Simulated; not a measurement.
# Cu3ZnN, a composed functional: a self-consistent calculation at fixed positions

Program: an electronic-structure code (development build), plane waves with its own PAW datasets. The cell is a known structure type with other elements put in, then strained and with its atoms displaced. It was generated, and needn't be a real material.

## Input

Lengths are in Å, energies in eV and positions fractional. Keys for the starting density, mixing and convergence are left out.

```yaml
crystal:
  lattice:
    - [3.908195, -0.05206, 0.003093]
    - [-0.05206, 3.782255, -0.032887]
    - [0.003093, -0.032887, 3.898305]
  atoms:
    - { symbol: Cu, position: [0.991332, 0.547326, 0.490727], spin: 1.0 }
    - { symbol: Cu, position: [0.476372, 0.041744, 0.471323], spin: 1.0 }
    - { symbol: Cu, position: [0.490976, 0.483514, 0.013759], spin: 1.0 }
    - { symbol: Zn, position: [0.989539, 0.023985, 0.06678] }
    - { symbol: "N", position: [0.5512, 0.450438, 0.538474] }
kpoints:
  mp_grid: { grid: [3, 3, 3], shift: [0, 0, 0] }
magnetization:
  spin_polarized: true
scf:
  occupations: { method: fermi_dirac }
hamiltonian:
  pseudopotentials: { kind: paw }
  xc:
    exchange: hjs_pbesol
    correlation: pbesol
    exx: { coeff: 0.171, omega: 0.166 }
basis:
  ecutwfc: 420
```

## Result

The hybrid ran on the mesh above. Its free energy and density were then corrected to a 5×5×5 mesh, by adding the change that a PBEsol run showed between the two meshes.

- Free energy: -23450.4160 eV per cell, -4690.0832 eV per atom (its zero depends on the PAW datasets)
- Valence electrons: 74
- k-points at the start of the run: 14
- Spin: collinear, with every site's spin moment under 0.01 μB

Electrons near each atom are the smooth valence density's integral over a sphere (radii in Å: Cu 1.40, Zn 1.40, N 1.02). The spheres may overlap, only waves up to 11 Å⁻¹ are summed, and the values aren't ionic charges.

| Atom | Electrons |
|---|---|
| Cu 1 | 19.25 |
| Cu 2 | 19.79 |
| Cu 3 | 19.08 |
| Zn 4 | 11.40 |
| N 5 | 5.36 |

Long-wave Fourier components of the smooth valence density, as its integral over the cell times exp(-iG·r), in electrons:

| h k l | d, Å | Re | Im |
|---|---|---|---|
| 1 0 0 | 3.907 | -10.1 | -0.55 |
| 0 0 1 | 3.898 | -10.9 | -8.16 |
| 0 1 0 | 3.781 | -10.1 | -3.70 |
| 1 0 1 | 2.761 | -4.54 | -1.19 |
| 1 0 -1 | 2.758 | -3.69 | 1.10 |
| 1 -1 0 | 2.755 | -1.60 | -11.3 |
| 0 1 -1 | 2.737 | -2.87 | 2.30 |
| 0 1 1 | 2.691 | -4.47 | -6.45 |
| 1 1 0 | 2.681 | -2.58 | 6.41 |
| 1 -1 1 | 2.264 | 39.4 | 10.8 |
| 1 -1 -1 | 2.236 | 39.5 | 12.0 |
| 1 1 -1 | 2.221 | 39.6 | -2.50 |
| 1 1 1 | 2.197 | 40.1 | -3.24 |
| 2 0 0 | 1.954 | 40.7 | 5.41 |

This state isn't known to be the ground state.
